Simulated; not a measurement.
# PLi, PBE: a self-consistent calculation at fixed positions

Program: an electronic-structure code (development build), plane waves with its own PAW datasets. The system is an isolated atom, molecule or cluster in a periodic box.

## Input

Lengths are in Å, energies in eV and positions fractional. Keys for the starting density, mixing and convergence are left out.

```yaml
crystal:
  lattice:
    - [10.191921, 0.0, 0.0]
    - [0.0, 7.263519, 0.0]
    - [0.0, 0.0, 8.529247]
  atoms:
    - { symbol: P, position: [0.943399, 0.530968, 0.104248] }
    - { symbol: Li, position: [0.863118, 0.799466, 0.143397] }
kpoints:
  mp_grid: { grid: [1, 1, 1], shift: [0.0, 0.0, 0.0] }
magnetization:
  spin_polarized: false
scf:
  occupations: { method: fermi_dirac }
  lower_state_search: "off"
hamiltonian:
  pseudopotentials: { kind: paw }
  xc: pbe
basis:
  ecutwfc: 420
```

## Result

- Free energy: -956.4866 eV per cell, -478.2433 eV per atom (its zero depends on the PAW datasets)
- Energy extrapolated to zero smearing: -956.3208 eV per cell
- Valence electrons: 8
- k-points at the start of the run: 1
- Spin: not polarised

Electrons near each atom are the smooth valence density's integral over a sphere (radii in Å: P 1.39, Li 1.40). The spheres may overlap, only waves up to 11 Å⁻¹ are summed, and the values aren't ionic charges.

| Atom | Electrons |
|---|---|
| P 1 | 4.01 |
| Li 2 | 2.66 |

Long-wave Fourier components of the smooth valence density, as its integral over the cell times exp(-iG·r), in electrons:

| h k l | d, Å | Re | Im |
|---|---|---|---|
| 1 0 0 | 10.192 | 6.23 | 3.52 |
| 0 0 1 | 8.529 | 5.24 | -4.73 |
| 0 1 0 | 7.263 | -3.83 | 3.13 |
| 1 0 1 | 6.541 | 6.37 | -1.37 |
| 1 0 -1 | 6.541 | 1.89 | 5.88 |
| 1 1 0 | 5.915 | -5.25 | 1.18 |
| 1 -1 0 | 5.915 | -1.38 | -3.19 |
| 0 1 1 | 5.530 | -0.50 | 3.84 |
| 0 1 -1 | 5.530 | -4.79 | 0.05 |
| 2 0 0 | 5.096 | 2.49 | 4.55 |
| 1 1 1 | 4.861 | -2.45 | 3.71 |
| 1 1 -1 | 4.861 | -4.54 | -2.39 |
| 1 -1 1 | 4.861 | -3.02 | -1.78 |
| 1 -1 -1 | 4.861 | 0.82 | -2.36 |

This state isn't known to be the ground state.
